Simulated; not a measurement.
# Na5Cl8, PBE: a self-consistent calculation at fixed positions

Program: an electronic-structure code (development build), plane waves with its own PAW datasets. The cell is a known structure type with other elements put in, then strained and with its atoms displaced. It was generated, and needn't be a real material.

## Input

Lengths are in Å, energies in eV and positions fractional. Keys for the starting density, mixing and convergence are left out.

```yaml
crystal:
  lattice:
    - [-0.045052, 3.468198, 0.003042]
    - [1.157504, -1.740523, 8.946416]
    - [9.657819, -1.855875, 0.013916]
  atoms:
    - { symbol: Na, position: [0.509133, 0.643903, 0.388108] }
    - { symbol: Na, position: [0.489553, 0.361622, 0.609435] }
    - { symbol: Cl, position: [0.956318, 0.166381, 0.759355] }
    - { symbol: Cl, position: [0.058584, 0.835582, 0.247594] }
    - { symbol: Cl, position: [0.629538, 0.175515, 0.096475] }
    - { symbol: Cl, position: [0.373161, 0.827118, 0.900868] }
    - { symbol: Na, position: [0.995011, 0.996689, 0.002668] }
    - { symbol: Cl, position: [0.337763, 0.50397, 0.163671] }
    - { symbol: Cl, position: [0.658931, 0.497706, 0.834618] }
    - { symbol: Cl, position: [0.284756, 0.16266, 0.424154] }
    - { symbol: Cl, position: [0.706146, 0.842297, 0.573215] }
    - { symbol: Na, position: [0.856409, 0.352801, 0.326581] }
    - { symbol: Na, position: [0.145864, 0.64109, 0.669992] }
kpoints:
  mp_grid: { grid: [5, 2, 2], shift: [0.5, 0.5, 0.5] }
magnetization:
  spin_polarized: false
scf:
  occupations: { method: fermi_dirac }
  lower_state_search: "off"
hamiltonian:
  pseudopotentials: { kind: paw }
  xc: pbe
basis:
  ecutwfc: 420
```

## Result

- Free energy: -16077.8572 eV per cell, -1236.7582 eV per atom (its zero depends on the PAW datasets)
- Energy extrapolated to zero smearing: -16077.5796 eV per cell
- Valence electrons: 101
- k-points at the start of the run: 10
- Spin: not polarised

Electrons near each atom are the smooth valence density's integral over a sphere (radii in Å: Na 1.40, Cl 1.28). The spheres may overlap, only waves up to 11 Å⁻¹ are summed, and the values aren't ionic charges.

| Atom | Electrons |
|---|---|
| Na 1 | 8.37 |
| Na 2 | 8.35 |
| Cl 3 | 6.07 |
| Cl 4 | 6.08 |
| Cl 5 | 6.04 |
| Cl 6 | 6.05 |
| Na 7 | 8.47 |
| Cl 8 | 6.11 |
| Cl 9 | 6.12 |
| Cl 10 | 6.13 |
| Cl 11 | 6.11 |
| Na 12 | 8.49 |
| Na 13 | 8.46 |

Long-wave Fourier components of the smooth valence density, as its integral over the cell times exp(-iG·r), in electrons:

| h k l | d, Å | Re | Im |
|---|---|---|---|
| 0 0 1 | 9.554 | -6.23 | -0.32 |
| 0 1 0 | 8.946 | -6.00 | 0.03 |
| 0 1 1 | 6.990 | 9.90 | -0.55 |
| 0 1 -1 | 6.151 | 16.6 | 0.21 |
| 0 0 2 | 4.777 | -4.32 | 0.19 |
| 0 2 0 | 4.473 | -4.55 | 0.48 |
| 0 1 2 | 4.457 | 13.7 | 0.73 |
| 0 2 1 | 4.265 | 18.9 | 0.87 |
| 0 1 -2 | 4.007 | 17.5 | -0.31 |
| 0 2 -1 | 3.866 | 12.2 | -0.82 |
| 0 2 2 | 3.495 | 6.30 | -1.10 |
| 1 -1 -1 | 3.379 | -3.60 | -0.48 |
| 1 0 -1 | 3.353 | 7.43 | 0.75 |
| 1 0 0 | 3.352 | -2.78 | -0.32 |

This state isn't known to be the ground state.
